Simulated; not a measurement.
# S5In2Zn2, ωPBEh: a self-consistent calculation at fixed positions

Program: an electronic-structure code (development build), plane waves with its own PAW datasets. The cell is strained, with displaced atoms. It was generated, and needn't be a real material.

## Input

Lengths are in Å, energies in eV and positions fractional. Keys for the starting density, mixing and convergence are left out.

```yaml
crystal:
  lattice:
    - [3.830646, -0.00065, 0.000121]
    - [-1.915886, 3.321226, 0.001116]
    - [-1.915028, 1.112733, 15.354202]
  atoms:
    - { symbol: S, position: [0.498709, 0.249489, 0.830708] }
    - { symbol: S, position: [0.494181, 0.611834, 0.390165] }
    - { symbol: S, position: [0.689682, 0.239108, 0.237941] }
    - { symbol: S, position: [0.004016, 0.965749, 0.027981] }
    - { symbol: S, position: [0.891466, 0.137275, 0.617368] }
    - { symbol: In, position: [0.064718, 0.884018, 0.333965] }
    - { symbol: In, position: [0.842249, 0.004794, 0.781988] }
    - { symbol: Zn, position: [0.786256, 0.404808, 0.082944] }
    - { symbol: Zn, position: [0.482926, 0.496487, 0.569066] }
kpoints:
  mp_grid: { grid: [3, 3, 1], shift: [0, 0, 0] }
magnetization:
  spin_polarized: false
scf:
  occupations: { method: fermi_dirac, width: 0.017 }
hamiltonian:
  pseudopotentials: { kind: paw }
  xc: wpbeh
basis:
  ecutwfc: 420
```

## Result

The hybrid ran on the mesh above. Its free energy and density were then corrected to a 5×5×2 mesh, by adding the change that a PBE run showed between the two meshes.

- Free energy: -22354.3075 eV per cell, -2483.8119 eV per atom (its zero depends on the PAW datasets)
- Valence electrons: 80
- k-points at the start of the run: 5
- Spin: not polarised

Electrons near each atom are the smooth valence density's integral over a sphere (radii in Å: S 1.32, In 1.40, Zn 1.40). The spheres may overlap, only waves up to 11 Å⁻¹ are summed, and the values aren't ionic charges.

| Atom | Electrons |
|---|---|
| S 1 | 5.60 |
| S 2 | 5.65 |
| S 3 | 5.39 |
| S 4 | 5.49 |
| S 5 | 5.51 |
| In 6 | 11.77 |
| In 7 | 11.78 |
| Zn 8 | 11.54 |
| Zn 9 | 11.34 |

Long-wave Fourier components of the smooth valence density, as its integral over the cell times exp(-iG·r), in electrons:

| h k l | d, Å | Re | Im |
|---|---|---|---|
| 0 0 1 | 15.354 | -4.01 | -1.11 |
| 0 0 2 | 7.677 | -5.07 | -1.71 |
| 0 0 3 | 5.118 | 5.30 | -7.43 |
| 0 0 4 | 3.838 | -6.63 | -35.4 |
| 0 1 0 | 3.312 | 1.05 | -5.86 |
| 1 -1 -1 | 3.310 | 1.97 | -16.2 |
| 1 0 0 | 3.309 | 3.25 | 15.9 |
| 0 1 1 | 3.287 | 8.73 | -2.93 |
| 1 -1 0 | 3.285 | 12.5 | -5.32 |
| 1 0 -1 | 3.284 | 12.1 | 15.3 |
| 0 1 -1 | 3.190 | -1.51 | -12.1 |
| 1 -1 -2 | 3.189 | 0.64 | -7.55 |
| 1 0 1 | 3.188 | 5.60 | 4.61 |
| 0 1 2 | 3.125 | -27.5 | 16.1 |

This state isn't known to be the ground state.
